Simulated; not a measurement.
# Fe2V2O8, r2SCAN: a self-consistent calculation at fixed positions

Program: an electronic-structure code (development build), plane waves with its own PAW datasets. The cell is disordered. It was generated, and needn't be a real material.

## Input

Lengths are in Å, energies in eV and positions fractional. Keys for the starting density, mixing and convergence are left out.

```yaml
crystal:
  lattice:
    - [5.465855, -0.404041, 1.67909]
    - [-0.922184, 6.338217, -0.189843]
    - [-0.455712, -0.321096, 4.483232]
  atoms:
    - { symbol: Fe, position: [0.192055, 0.647551, 0.002806] }
    - { symbol: Fe, position: [0.721349, 0.080057, 0.698652] }
    - { symbol: V, position: [0.612064, 0.53875, 0.220241] }
    - { symbol: V, position: [0.135677, 0.19391, 0.178064] }
    - { symbol: O, position: [0.900824, 0.830823, 0.893414] }
    - { symbol: O, position: [0.953629, 0.828764, 0.393582] }
    - { symbol: O, position: [0.100398, 0.528058, 0.515595] }
    - { symbol: O, position: [0.163913, 0.019499, 0.650406] }
    - { symbol: O, position: [0.760298, 0.453246, 0.671976] }
    - { symbol: O, position: [0.580298, 0.140432, 0.255765] }
    - { symbol: O, position: [0.604132, 0.705959, 0.742452] }
    - { symbol: O, position: [0.416529, 0.276336, 0.672951] }
kpoints:
  mp_grid: { grid: [4, 3, 4], shift: [0.0, 0.5, 0.5] }
magnetization:
  spin_polarized: false
scf:
  occupations: { method: fermi_dirac }
  lower_state_search: "off"
hamiltonian:
  pseudopotentials: { kind: paw }
  xc: r2scan
basis:
  ecutwfc: 500
```

## Result

- Free energy: -19320.4681 eV per cell, -1610.0390 eV per atom (its zero depends on the PAW datasets)
- Energy extrapolated to zero smearing: -19320.1797 eV per cell
- Valence electrons: 106
- k-points at the start of the run: 24
- Spin: not polarised

Electrons near each atom are the smooth valence density's integral over a sphere (radii in Å: Fe 1.40, V 1.40, O 0.95). The spheres may overlap, only waves up to 11 Å⁻¹ are summed, and the values aren't ionic charges.

| Atom | Electrons |
|---|---|
| Fe 1 | 14.85 |
| Fe 2 | 14.82 |
| V 3 | 11.30 |
| V 4 | 11.30 |
| O 5 | 5.33 |
| O 6 | 5.34 |
| O 7 | 5.33 |
| O 8 | 5.31 |
| O 9 | 5.33 |
| O 10 | 5.36 |
| O 11 | 5.38 |
| O 12 | 5.33 |

Long-wave Fourier components of the smooth valence density, as the integral over the cell of the density times exp(-iG·r), in electrons:

| h k l | d, Å | Re | Im |
|---|---|---|---|
| 0 1 0 | 6.251 | -1.92 | 0.73 |
| 1 0 0 | 5.500 | 4.70 | 5.04 |
| 1 -1 0 | 4.622 | 4.92 | -2.18 |
| 0 0 1 | 4.423 | 1.82 | 7.18 |
| 1 0 1 | 3.810 | -9.64 | -14.4 |
| 1 1 0 | 3.766 | 7.31 | 15.9 |
| 0 1 -1 | 3.688 | -4.50 | 0.16 |
| 1 -1 1 | 3.548 | -6.94 | -4.65 |
| 0 1 1 | 3.538 | -8.87 | 20.9 |
| 1 0 -1 | 3.170 | 13.8 | -9.83 |
| 0 2 0 | 3.126 | 2.53 | -28.0 |
| 1 1 1 | 3.022 | -6.15 | 2.42 |
| 1 -2 0 | 2.991 | 2.35 | 6.67 |
| 1 -1 -1 | 2.930 | 3.59 | 14.9 |

This state isn't known to be the ground state. Spin polarisation was switched off, and a magnetic state may lie much lower.
